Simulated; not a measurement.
# K4Yb2Au2, a composed functional: a self-consistent calculation at fixed positions

Program: an electronic-structure code (development build), plane waves with its own PAW datasets. The cell is a known structure type with other elements put in, at an estimated volume. It was generated, and needn't be a real material.

## Input

Lengths are in Å, energies in eV and positions fractional. Keys for the starting density, mixing and convergence are left out.

```yaml
crystal:
  lattice:
    - [4.69629482, 0.0, 0.0]
    - [0.0, 4.69629482, 0.0]
    - [0.0, 0.0, 10.08396923]
  atoms:
    - { symbol: K, position: [0.25, 0.25, 0.8189] }
    - { symbol: K, position: [0.75, 0.75, 0.1811] }
    - { symbol: Yb, position: [0.75, 0.75, 0.7615] }
    - { symbol: Yb, position: [0.25, 0.25, 0.2385] }
    - { symbol: K, position: [0.75, 0.25, 0.5] }
    - { symbol: K, position: [0.25, 0.75, 0.5] }
    - { symbol: Au, position: [0.75, 0.25, 0.0] }
    - { symbol: Au, position: [0.25, 0.75, 0.0] }
kpoints:
  mp_grid: { grid: [4, 4, 2], shift: [0.0, 0.0, 0.5] }
magnetization:
  spin_polarized: false
scf:
  occupations: { method: fermi_dirac, width: 0.0985 }
  lower_state_search: standard
hamiltonian:
  pseudopotentials: { kind: paw }
  xc: { exchange: r2scan, correlation: pbe }
basis:
  ecutwfc: 500
```

## Result

- Free energy: -60096.2893 eV per cell, -7512.0362 eV per atom (its zero depends on the PAW datasets)
- Energy extrapolated to zero smearing: -60096.1492 eV per cell
- Valence electrons: 122
- k-points at the start of the run: 6
- Spin: not polarised

Electrons near each atom are the smooth valence density's integral over a sphere (radii in Å: K 1.40, Yb 1.40, Au 1.40). The spheres may overlap, only waves up to 11 Å⁻¹ are summed, and the values aren't ionic charges.

| Atom | Electrons |
|---|---|
| K 1 | 8.02 |
| K 2 | 8.02 |
| Yb 3 | 22.01 |
| Yb 4 | 22.01 |
| K 5 | 7.95 |
| K 6 | 7.95 |
| Au 7 | 17.85 |
| Au 8 | 17.85 |

Long-wave Fourier components of the smooth valence density, as its integral over the cell times exp(-iG·r), in electrons:

| h k l | d, Å | Re | Im |
|---|---|---|---|
| 0 0 1 | 10.084 | 30.0 | 0.00 |
| 0 0 2 | 5.042 | -3.74 | 0.00 |
| 0 1 1 | 4.257 | -26.8 | 0.00 |
| 0 1 -1 | 4.257 | 26.8 | 0.00 |
| 1 0 1 | 4.257 | -26.8 | 0.00 |
| 1 0 -1 | 4.257 | 26.8 | 0.00 |
| 0 1 2 | 3.437 | 3.53 | 0.00 |
| 0 1 -2 | 3.437 | -3.53 | 0.00 |
| 1 0 2 | 3.437 | 3.53 | 0.00 |
| 1 0 -2 | 3.437 | -3.53 | 0.00 |
| 0 0 3 | 3.361 | -3.20 | 0.00 |
| 1 1 0 | 3.321 | -9.09 | 0.00 |
| 1 -1 0 | 3.321 | 9.09 | 0.00 |
| 1 1 1 | 3.154 | 7.31 | 0.00 |

This state isn't known to be the ground state.
